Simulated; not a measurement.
# Sm2Pd4, r2SCAN: a self-consistent calculation at fixed positions

Program: an electronic-structure code (development build), plane waves with its own PAW datasets. The cell is strained, with displaced atoms. It was generated, and needn't be a real material.

## Input

Lengths are in Å, energies in eV and positions fractional. Keys for the starting density, mixing and convergence are left out.

```yaml
crystal:
  lattice:
    - [-2.034667, 6.330862, 4.914582]
    - [4.203632, 0.007573, 0.046369]
    - [2.049813, 2.067618, -4.855092]
  atoms:
    - { symbol: Sm, position: [0.994944, 0.993256, 0.994488] }
    - { symbol: Sm, position: [0.502046, 0.999447, 0.493777] }
    - { symbol: Pd, position: [0.36926, 0.250557, 0.877173] }
    - { symbol: Pd, position: [0.874658, 0.267024, 0.375975] }
    - { symbol: Pd, position: [0.119964, 0.742573, 0.620696] }
    - { symbol: Pd, position: [0.629381, 0.755575, 0.124909] }
kpoints:
  mp_grid: { grid: [3, 5, 4], shift: [0.0, 0.5, 0.5] }
magnetization:
  spin_polarized: false
scf:
  occupations: { method: gaussian, width: 0.1442 }
  lower_state_search: standard
hamiltonian:
  pseudopotentials: { kind: paw }
  xc: r2scan
basis:
  ecutwfc: 500
```

## Result

- Free energy: -44450.3271 eV per cell, -7408.3879 eV per atom (its zero depends on the PAW datasets)
- Energy extrapolated to zero smearing: -44450.2421 eV per cell
- Valence electrons: 104
- k-points at the start of the run: 30
- Spin: not polarised

Electrons near each atom are the smooth valence density's integral over a sphere (radii in Å: Sm 1.40, Pd 1.40). The spheres may overlap, only waves up to 11 Å⁻¹ are summed, and the values aren't ionic charges.

| Atom | Electrons |
|---|---|
| Sm 1 | 13.58 |
| Sm 2 | 13.57 |
| Pd 3 | 17.10 |
| Pd 4 | 17.13 |
| Pd 5 | 17.12 |
| Pd 6 | 17.12 |

Long-wave Fourier components of the smooth valence density, as its integral over the cell times exp(-iG·r), in electrons:

| h k l | d, Å | Re | Im |
|---|---|---|---|
| 1 0 0 | 7.758 | 1.11 | 0.94 |
| 0 0 1 | 5.116 | -0.19 | -0.43 |
| 1 0 -1 | 4.892 | -36.9 | -1.20 |
| 0 1 0 | 3.893 | 19.6 | 0.54 |
| 2 0 0 | 3.879 | 20.3 | 0.41 |
| 1 0 1 | 3.839 | 20.9 | 0.95 |
| 1 -1 -1 | 3.831 | 23.8 | -0.96 |
| 1 -1 0 | 3.696 | -0.83 | -0.44 |
| 0 1 1 | 3.678 | 2.00 | 0.19 |
| 2 0 -1 | 3.567 | -1.58 | 0.75 |
| 1 1 0 | 3.298 | -2.55 | 0.86 |
| 2 -1 -1 | 3.234 | 0.15 | 0.88 |
| 1 1 1 | 2.975 | -28.8 | 1.78 |
| 2 -1 0 | 2.966 | -28.8 | -2.19 |

This state isn't known to be the ground state.
